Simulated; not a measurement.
# Sb4Cu2Pr2, PBE: a self-consistent calculation at fixed positions

Program: an electronic-structure code (development build), plane waves with its own PAW datasets. The cell is strained, with displaced atoms. It was generated, and needn't be a real material.

## Input

Lengths are in Å, energies in eV and positions fractional. Keys for the starting density, mixing and convergence are left out.

```yaml
crystal:
  lattice:
    - [4.431148, 0.0067, 0.010742]
    - [0.0067, 4.435841, 0.000218]
    - [0.025358, 0.000515, 10.480004]
  atoms:
    - { symbol: Sb, position: [0.254197, 0.251089, 0.65959] }
    - { symbol: Sb, position: [0.746173, 0.740472, 0.341181] }
    - { symbol: Cu, position: [0.737178, 0.265964, 0.993475] }
    - { symbol: Cu, position: [0.248698, 0.777772, 0.990044] }
    - { symbol: Pr, position: [0.238626, 0.233979, 0.255274] }
    - { symbol: Pr, position: [0.739094, 0.75264, 0.747856] }
    - { symbol: Sb, position: [0.723912, 0.248824, 0.494132] }
    - { symbol: Sb, position: [0.242653, 0.743361, 0.497646] }
kpoints:
  mp_grid: { grid: [4, 4, 2], shift: [0.0, 0.0, 0.0] }
magnetization:
  spin_polarized: false
scf:
  occupations: { method: fermi_dirac }
  lower_state_search: "off"
hamiltonian:
  pseudopotentials: { kind: paw }
  xc: pbe
basis:
  ecutwfc: 420
```

## Result

- Free energy: -53051.9902 eV per cell, -6631.4988 eV per atom (its zero depends on the PAW datasets)
- Energy extrapolated to zero smearing: -53051.5020 eV per cell
- Valence electrons: 124
- k-points at the start of the run: 20
- Spin: not polarised

Electrons near each atom are the smooth valence density's integral over a sphere (radii in Å: Sb 1.40, Cu 1.40, Pr 1.40). The spheres may overlap, only waves up to 11 Å⁻¹ are summed, and the values aren't ionic charges.

| Atom | Electrons |
|---|---|
| Sb 1 | 13.32 |
| Sb 2 | 13.41 |
| Cu 3 | 18.05 |
| Cu 4 | 18.05 |
| Pr 5 | 10.42 |
| Pr 6 | 10.41 |
| Sb 7 | 13.41 |
| Sb 8 | 13.40 |

Long-wave Fourier components of the smooth valence density, as its integral over the cell times exp(-iG·r), in electrons:

| h k l | d, Å | Re | Im |
|---|---|---|---|
| 0 0 1 | 10.480 | -7.28 | 1.23 |
| 0 0 2 | 5.240 | 29.6 | 5.30 |
| 0 1 0 | 4.436 | 1.07 | -0.17 |
| 1 0 0 | 4.431 | -3.11 | -0.21 |
| 1 0 1 | 4.088 | 3.73 | -0.89 |
| 0 1 1 | 4.085 | 4.10 | -0.11 |
| 0 1 -1 | 4.085 | -0.23 | 0.02 |
| 1 0 -1 | 4.074 | -2.97 | 1.36 |
| 0 0 3 | 3.493 | 31.7 | 3.07 |
| 1 0 2 | 3.392 | -18.7 | -0.17 |
| 0 1 2 | 3.386 | -16.7 | -0.38 |
| 0 1 -2 | 3.385 | 17.3 | 0.06 |
| 1 0 -2 | 3.375 | 14.5 | 0.07 |
| 1 1 0 | 3.140 | 17.5 | -2.16 |

This state isn't known to be the ground state.
